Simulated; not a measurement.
# Be2K2F8Br, PBE: a self-consistent calculation at fixed positions

Program: an electronic-structure code (development build), plane waves with its own PAW datasets. The cell is a known structure type with other elements put in, at an estimated volume. It was generated, and needn't be a real material.

## Input

Lengths are in Å, energies in eV and positions fractional. Keys for the starting density, mixing and convergence are left out.

```yaml
crystal:
  lattice:
    - [5.387191, 0.0, 0.0]
    - [-2.693595, 4.665445, 0.0]
    - [-2.693595, 1.555145, 6.748387]
  atoms:
    - { symbol: Be, position: [0.407, 0.593, 0.221] }
    - { symbol: Be, position: [0.593, 0.407, 0.779] }
    - { symbol: K, position: [0.206, 0.794, 0.618] }
    - { symbol: K, position: [0.794, 0.206, 0.382] }
    - { symbol: F, position: [0.33, 0.67, 0.99] }
    - { symbol: F, position: [0.67, 0.33, 0.01] }
    - { symbol: Br, position: [0.0, 0.0, 0.0] }
    - { symbol: F, position: [0.277, 0.723, 0.293] }
    - { symbol: F, position: [0.277, 0.261, 0.293] }
    - { symbol: F, position: [0.739, 0.723, 0.293] }
    - { symbol: F, position: [0.723, 0.277, 0.707] }
    - { symbol: F, position: [0.261, 0.277, 0.707] }
    - { symbol: F, position: [0.723, 0.739, 0.707] }
kpoints:
  mp_grid: { grid: [4, 4, 3], shift: [0.5, 0.5, 0.5] }
magnetization:
  spin_polarized: false
scf:
  occupations: { method: fermi_dirac }
  lower_state_search: "off"
hamiltonian:
  pseudopotentials: { kind: paw }
  xc: pbe
basis:
  ecutwfc: 420
```

## Result

- Free energy: -12519.5282 eV per cell, -963.0406 eV per atom (its zero depends on the PAW datasets)
- Energy extrapolated to zero smearing: -12519.3954 eV per cell
- Valence electrons: 85
- k-points at the start of the run: 16
- Spin: not polarised

Electrons near each atom are the smooth valence density's integral over a sphere (radii in Å: Be 1.31, K 1.40, F 0.96, Br 1.40). The spheres may overlap, only waves up to 11 Å⁻¹ are summed, and the values aren't ionic charges.

| Atom | Electrons |
|---|---|
| Be 1 | 6.35 |
| Be 2 | 6.35 |
| K 3 | 7.87 |
| K 4 | 7.87 |
| F 5 | 6.71 |
| F 6 | 6.71 |
| Br 7 | 5.43 |
| F 8 | 6.73 |
| F 9 | 6.73 |
| F 10 | 6.73 |
| F 11 | 6.73 |
| F 12 | 6.73 |
| F 13 | 6.73 |

Long-wave Fourier components of the smooth valence density, as its integral over the cell times exp(-iG·r), in electrons:

| h k l | d, Å | Re | Im |
|---|---|---|---|
| 0 0 1 | 6.748 | -2.49 | 0.00 |
| 0 1 0 | 4.546 | -4.93 | 0.00 |
| 1 -1 -1 | 4.546 | -4.93 | 0.00 |
| 1 0 0 | 4.546 | -4.93 | 0.00 |
| 0 1 1 | 4.237 | 0.20 | 0.00 |
| 1 0 -1 | 4.237 | 0.20 | 0.00 |
| 1 -1 0 | 4.237 | 0.20 | 0.00 |
| 0 1 -1 | 3.430 | -7.24 | 0.00 |
| 1 -1 -2 | 3.430 | -7.24 | 0.00 |
| 1 0 1 | 3.430 | -7.24 | 0.00 |
| 0 0 2 | 3.374 | -15.1 | 0.00 |
| 0 1 2 | 3.058 | 5.66 | 0.00 |
| 1 0 -2 | 3.058 | 5.66 | 0.00 |
| 1 -1 1 | 3.058 | 5.66 | 0.00 |

This state isn't known to be the ground state.
